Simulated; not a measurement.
# TiO3Ca, Hartree-Fock: a self-consistent calculation at fixed positions

Program: an electronic-structure code (development build), plane waves with its own PAW datasets. The cell is a known structure type with other elements put in, then strained and with its atoms displaced. It was generated, and needn't be a real material.

## Input

Lengths are in Å, energies in eV and positions fractional. Keys for the starting density, mixing and convergence are left out.

```yaml
crystal:
  lattice:
    - [3.731591, -0.017065, 0.012131]
    - [-0.017065, 3.726289, -0.00977]
    - [0.012131, -0.00977, 3.712993]
  atoms:
    - { symbol: Ti, position: [0.502967, 0.495392, 0.478083], spin: 1.0 }
    - { symbol: O, position: [0.50966, 0.514278, 0.980139] }
    - { symbol: O, position: [0.998939, 0.51868, 0.499116] }
    - { symbol: O, position: [0.512623, 0.010734, 0.519799] }
    - { symbol: Ca, position: [0.990359, 0.997671, 0.020393] }
kpoints:
  mp_grid: { grid: [3, 3, 3], shift: [0, 0, 0] }
magnetization:
  spin_polarized: true
scf:
  occupations: { method: gaussian, width: 0.0864 }
hamiltonian:
  pseudopotentials: { kind: paw }
  xc: hf
basis:
  ecutwfc: 420
```

## Result

The hybrid ran on the mesh above. Its free energy and density were then corrected to a 5×5×5 mesh, by adding the change that a PBE run showed between the two meshes.

- Free energy: -5960.8007 eV per cell, -1192.1601 eV per atom (its zero depends on the PAW datasets)
- Valence electrons: 40
- k-points at the start of the run: 14
- Spin: collinear, with every site's spin moment under 0.01 μB

Electrons near each atom are the smooth valence density's integral over a sphere (radii in Å: Ti 1.40, O 0.95, Ca 1.40). The spheres may overlap, only waves up to 11 Å⁻¹ are summed, and the values aren't ionic charges.

| Atom | Electrons |
|---|---|
| Ti 1 | 12.78 |
| O 2 | 6.02 |
| O 3 | 6.01 |
| O 4 | 6.02 |
| Ca 5 | 8.34 |

Long-wave Fourier components of the smooth valence density, as its integral over the cell times exp(-iG·r), in electrons:

| h k l | d, Å | Re | Im |
|---|---|---|---|
| 1 0 0 | 3.731 | -6.71 | 1.32 |
| 0 1 0 | 3.726 | -6.67 | 0.58 |
| 0 0 1 | 3.713 | -6.69 | -0.69 |
| 1 -1 0 | 2.649 | 6.96 | -0.43 |
| 1 0 1 | 2.640 | 6.79 | -0.77 |
| 0 1 -1 | 2.637 | 6.89 | 0.18 |
| 1 1 0 | 2.625 | 6.90 | 0.91 |
| 1 0 -1 | 2.623 | 6.78 | 0.93 |
| 0 1 1 | 2.623 | 6.82 | 0.68 |
| 1 -1 1 | 2.165 | 9.24 | -0.27 |
| 1 -1 -1 | 2.148 | 9.20 | 2.09 |
| 1 1 1 | 2.144 | 9.12 | -2.33 |
| 1 1 -1 | 2.142 | 9.00 | 0.02 |
| 2 0 0 | 1.866 | 15.8 | -0.52 |

This state isn't known to be the ground state. A hybrid can settle in a wrong state on a partly filled d or f shell, so these values are doubtful.
